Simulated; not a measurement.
# O8B4Ni2, r2SCAN: a self-consistent calculation at fixed positions

Program: an electronic-structure code (development build), plane waves with its own PAW datasets. The cell is strained, with displaced atoms. It was generated, and needn't be a real material.

## Input

Lengths are in Å, energies in eV and positions fractional. Keys for the starting density, mixing and convergence are left out.

```yaml
crystal:
  lattice:
    - [4.58266, 2.758842, 0.019959]
    - [4.606669, -2.799035, -0.019065]
    - [1.381605, -0.035754, -4.221975]
  atoms:
    - { symbol: O, position: [0.474913, 0.804811, 0.049349] }
    - { symbol: O, position: [0.19553, 0.509712, 0.481237] }
    - { symbol: O, position: [0.504327, 0.200412, 0.984212] }
    - { symbol: O, position: [0.797724, 0.487737, 0.516377] }
    - { symbol: B, position: [0.940745, 0.720358, 0.36303] }
    - { symbol: B, position: [0.277307, 0.08833, 0.141246] }
    - { symbol: B, position: [0.059356, 0.309936, 0.630833] }
    - { symbol: B, position: [0.697967, 0.932265, 0.877885] }
    - { symbol: Ni, position: [0.33298, 0.656011, 0.758913] }
    - { symbol: Ni, position: [0.660644, 0.338872, 0.247567] }
    - { symbol: O, position: [0.946812, 0.767805, 0.040356] }
    - { symbol: O, position: [0.203049, 0.051953, 0.470104] }
    - { symbol: O, position: [0.025902, 0.234681, 0.989934] }
    - { symbol: O, position: [0.77601, 0.971012, 0.517357] }
kpoints:
  mp_grid: { grid: [4, 4, 4], shift: [0.0, 0.5, 0.0] }
magnetization:
  spin_polarized: false
scf:
  occupations: { method: fermi_dirac }
  lower_state_search: "off"
hamiltonian:
  pseudopotentials: { kind: paw }
  xc: r2scan
basis:
  ecutwfc: 500
```

## Result

- Free energy: -16870.6951 eV per cell, -1205.0496 eV per atom (its zero depends on the PAW datasets)
- Energy extrapolated to zero smearing: -16870.5224 eV per cell
- Valence electrons: 96
- k-points at the start of the run: 32
- Spin: not polarised

Electrons near each atom are the smooth valence density's integral over a sphere (radii in Å: O 0.95, B 1.15, Ni 1.38). The spheres may overlap, only waves up to 11 Å⁻¹ are summed, and the values aren't ionic charges.

| Atom | Electrons |
|---|---|
| O 1 | 5.91 |
| O 2 | 6.02 |
| O 3 | 5.98 |
| O 4 | 5.95 |
| B 5 | 5.13 |
| B 6 | 5.22 |
| B 7 | 4.96 |
| B 8 | 4.70 |
| Ni 9 | 17.50 |
| Ni 10 | 17.88 |
| O 11 | 6.08 |
| O 12 | 6.03 |
| O 13 | 6.01 |
| O 14 | 5.97 |

Long-wave Fourier components of the smooth valence density, as its integral over the cell times exp(-iG·r), in electrons:

| h k l | d, Å | Re | Im |
|---|---|---|---|
| 0 1 0 | 4.697 | -10.5 | -1.28 |
| 1 0 0 | 4.680 | -7.99 | 0.02 |
| 1 1 0 | 4.367 | 19.3 | 0.88 |
| 0 0 1 | 4.222 | 0.83 | -2.76 |
| 1 1 1 | 3.656 | -1.71 | 0.33 |
| 0 1 1 | 3.463 | -14.0 | -0.59 |
| 1 0 1 | 3.408 | 13.1 | -0.29 |
| 1 0 -1 | 2.918 | -27.0 | -0.75 |
| 0 1 -1 | 2.893 | 23.8 | 1.93 |
| 1 -1 0 | 2.779 | -10.7 | 0.52 |
| 1 1 -1 | 2.651 | 1.50 | -0.40 |
| 1 2 0 | 2.583 | -18.9 | -0.61 |
| 2 1 0 | 2.575 | -17.6 | -1.14 |
| 1 2 1 | 2.546 | -26.2 | -0.77 |

This state isn't known to be the ground state.
